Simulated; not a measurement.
# PIn, a composed functional: a self-consistent calculation at fixed positions

Program: an electronic-structure code (development build), plane waves with its own PAW datasets. The cell matches entry 1010146 of the Crystallography Open Database, at 0.997 times its volume per atom.

## Input

Lengths are in Å, energies in eV and positions fractional. Keys for the starting density, mixing and convergence are left out.

```yaml
crystal:
  lattice:
    - [0.0, 2.927387, 2.927387]
    - [2.927387, 0.0, 2.927387]
    - [2.927387, 2.927387, 0.0]
  atoms:
    - { symbol: P, position: [0.25, 0.25, 0.25] }
    - { symbol: In, position: [0.0, 0.0, 0.0] }
kpoints:
  mp_grid: { grid: [5, 5, 5], shift: [0.0, 0.0, 0.0] }
magnetization:
  spin_polarized: false
scf:
  occupations: { method: fermi_dirac }
  lower_state_search: "off"
hamiltonian:
  pseudopotentials: { kind: paw }
  xc: { exchange: { pbe: 0.4, rpw86: 0.6 }, correlation: pbe }
basis:
  ecutwfc: 420
```

## Result

- Free energy: -6390.7108 eV per cell, -3195.3554 eV per atom (its zero depends on the PAW datasets)
- Energy extrapolated to zero smearing: -6390.7103 eV per cell
- Valence electrons: 18
- k-points at the start of the run: 10
- Spin: not polarised

Electrons near each atom are the smooth valence density's integral over a sphere (radii in Å: P 1.39, In 1.40). The spheres may overlap, only waves up to 11 Å⁻¹ are summed, and the values aren't ionic charges.

| Atom | Electrons |
|---|---|
| P 1 | 4.62 |
| In 2 | 11.60 |

Long-wave Fourier components of the smooth valence density, as its integral over the cell times exp(-iG·r), in electrons:

| h k l | d, Å | Re | Im |
|---|---|---|---|
| 0 0 1 | 3.380 | 8.30 | -2.32 |
| 0 1 0 | 3.380 | 8.30 | -2.32 |
| 1 0 0 | 3.380 | 8.30 | -2.32 |
| 1 1 1 | 3.380 | 8.30 | 2.32 |
| 0 1 1 | 2.927 | 5.68 | 0.00 |
| 1 0 1 | 2.927 | 5.68 | 0.00 |
| 1 1 0 | 2.927 | 5.68 | 0.00 |
| 0 1 -1 | 2.070 | 5.39 | 0.00 |
| 1 0 -1 | 2.070 | 5.39 | 0.00 |
| 1 1 2 | 2.070 | 5.39 | 0.00 |
| 1 2 1 | 2.070 | 5.39 | 0.00 |
| 1 -1 0 | 2.070 | 5.39 | 0.00 |
| 2 1 1 | 2.070 | 5.39 | 0.00 |
| 0 1 2 | 1.765 | 3.85 | -0.02 |

This state isn't known to be the ground state.
